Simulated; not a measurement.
# Ag2F2Cl, r2SCAN: a self-consistent calculation at fixed positions

Program: an electronic-structure code (development build), plane waves with its own PAW datasets. The cell is a crystal's, with a point defect. It was generated, and needn't be a real material.

## Input

Lengths are in Å, energies in eV and positions fractional. Keys for the starting density, mixing and convergence are left out.

```yaml
crystal:
  lattice:
    - [-2.843488, 5.891455, 2.779788]
    - [2.63781, -0.023529, 2.621168]
    - [2.684849, 2.901692, -0.070567]
  atoms:
    - { symbol: Ag, position: [0.986751, 0.903004, 0.040823] }
    - { symbol: Ag, position: [0.476777, 0.496132, 0.042464] }
    - { symbol: F, position: [0.222941, 0.753094, 0.525895] }
    - { symbol: F, position: [0.765046, 0.2681, 0.46857] }
    - { symbol: Cl, position: [0.117796, 0.345952, 0.225823] }
kpoints:
  mp_grid: { grid: [3, 6, 6], shift: [0.5, 0.5, 0.0] }
magnetization:
  spin_polarized: false
scf:
  occupations: { method: fermi_dirac }
  lower_state_search: "off"
hamiltonian:
  pseudopotentials: { kind: paw }
  xc: r2scan
basis:
  ecutwfc: 500
```

## Result

- Free energy: -17906.5892 eV per cell, -3581.3178 eV per atom (its zero depends on the PAW datasets)
- Energy extrapolated to zero smearing: -17906.5469 eV per cell
- Valence electrons: 59
- k-points at the start of the run: 54
- Spin: not polarised

Electrons near each atom are the smooth valence density's integral over a sphere (radii in Å: Ag 1.40, F 0.96, Cl 1.28). The spheres may overlap, only waves up to 11 Å⁻¹ are summed, and the values aren't ionic charges.

| Atom | Electrons |
|---|---|
| Ag 1 | 18.11 |
| Ag 2 | 17.79 |
| F 3 | 6.67 |
| F 4 | 6.65 |
| Cl 5 | 6.46 |

Long-wave Fourier components of the smooth valence density, as its integral over the cell times exp(-iG·r), in electrons:

| h k l | d, Å | Re | Im |
|---|---|---|---|
| 1 0 0 | 6.576 | 6.32 | -5.09 |
| 1 0 1 | 3.476 | -1.89 | -4.21 |
| 2 0 0 | 3.288 | 15.3 | 1.38 |
| 0 0 1 | 3.240 | 14.9 | -10.9 |
| 0 1 0 | 3.227 | -5.13 | 4.10 |
| 0 1 1 | 3.223 | -5.37 | 9.53 |
| 1 -1 0 | 3.156 | 13.6 | -2.45 |
| 1 1 1 | 3.123 | 12.1 | 7.74 |
| 2 0 1 | 2.929 | 32.4 | -0.61 |
| 1 -1 -1 | 2.709 | 29.3 | 3.02 |
| 1 1 0 | 2.693 | 27.8 | 8.50 |
| 2 -1 0 | 2.574 | -0.71 | -6.40 |
| 1 0 -1 | 2.548 | -0.76 | 0.73 |
| 2 1 1 | 2.539 | -1.84 | 7.23 |

This state isn't known to be the ground state.
